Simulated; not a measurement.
# Ag2AsKO4, PBE: a self-consistent calculation at fixed positions

Program: an electronic-structure code (development build), plane waves with its own PAW datasets. The cell is disordered. It was generated, and needn't be a real material.

## Input

Lengths are in Å, energies in eV and positions fractional. Keys for the starting density, mixing and convergence are left out.

```yaml
crystal:
  lattice:
    - [5.515372, 1.399297, -0.587942]
    - [0.009604, 4.818724, -0.122528]
    - [-0.627968, -0.012142, 5.169853]
  atoms:
    - { symbol: Ag, position: [0.891024, 0.768079, 0.774016] }
    - { symbol: Ag, position: [0.408329, 0.897533, 0.976214] }
    - { symbol: As, position: [0.90505, 0.442685, 0.340419] }
    - { symbol: K, position: [0.479266, 0.368475, 0.579588] }
    - { symbol: O, position: [0.111559, 0.714122, 0.213972] }
    - { symbol: O, position: [0.112854, 0.334058, 0.015464] }
    - { symbol: O, position: [0.17993, 0.055059, 0.298778] }
    - { symbol: O, position: [0.760646, 0.913642, 0.311355] }
kpoints:
  mp_grid: { grid: [4, 4, 4], shift: [0.5, 0.5, 0.5] }
magnetization:
  spin_polarized: false
scf:
  occupations: { method: methfessel_paxton, width: 0.2137 }
  lower_state_search: "off"
hamiltonian:
  pseudopotentials: { kind: paw }
  xc: pbe
basis:
  ecutwfc: 420
```

## Result

- Free energy: -23832.5674 eV per cell, -2979.0709 eV per atom (its zero depends on the PAW datasets)
- Energy extrapolated to zero smearing: -23832.5755 eV per cell
- Valence electrons: 86
- k-points at the start of the run: 32
- Spin: not polarised

Electrons near each atom are the smooth valence density's integral over a sphere (radii in Å: Ag 1.40, As 1.40, K 1.40, O 0.95). The spheres may overlap, only waves up to 11 Å⁻¹ are summed, and the values aren't ionic charges.

| Atom | Electrons |
|---|---|
| Ag 1 | 17.90 |
| Ag 2 | 17.88 |
| As 3 | 13.74 |
| K 4 | 7.89 |
| O 5 | 5.39 |
| O 6 | 5.38 |
| O 7 | 5.40 |
| O 8 | 5.42 |

Long-wave Fourier components of the smooth valence density, as its integral over the cell times exp(-iG·r), in electrons:

| h k l | d, Å | Re | Im |
|---|---|---|---|
| 1 0 0 | 5.406 | 13.4 | 1.20 |
| 0 0 1 | 5.080 | 8.38 | -4.85 |
| 0 1 0 | 4.667 | 4.13 | 17.4 |
| 1 0 -1 | 4.187 | -1.12 | -6.16 |
| 1 1 0 | 4.069 | -20.8 | -3.50 |
| 0 1 1 | 3.486 | 3.23 | 15.5 |
| 1 1 -1 | 3.418 | 7.03 | -9.64 |
| 0 1 -1 | 3.389 | 25.2 | 9.32 |
| 1 0 1 | 3.353 | -10.8 | -20.0 |
| 1 -1 0 | 3.164 | -6.62 | -11.6 |
| 1 1 1 | 2.979 | -21.9 | -11.4 |
| 1 -1 -1 | 2.883 | -17.1 | -7.88 |
| 2 0 0 | 2.703 | 9.47 | 21.4 |
| 2 1 0 | 2.642 | -22.6 | 1.01 |

This state isn't known to be the ground state.
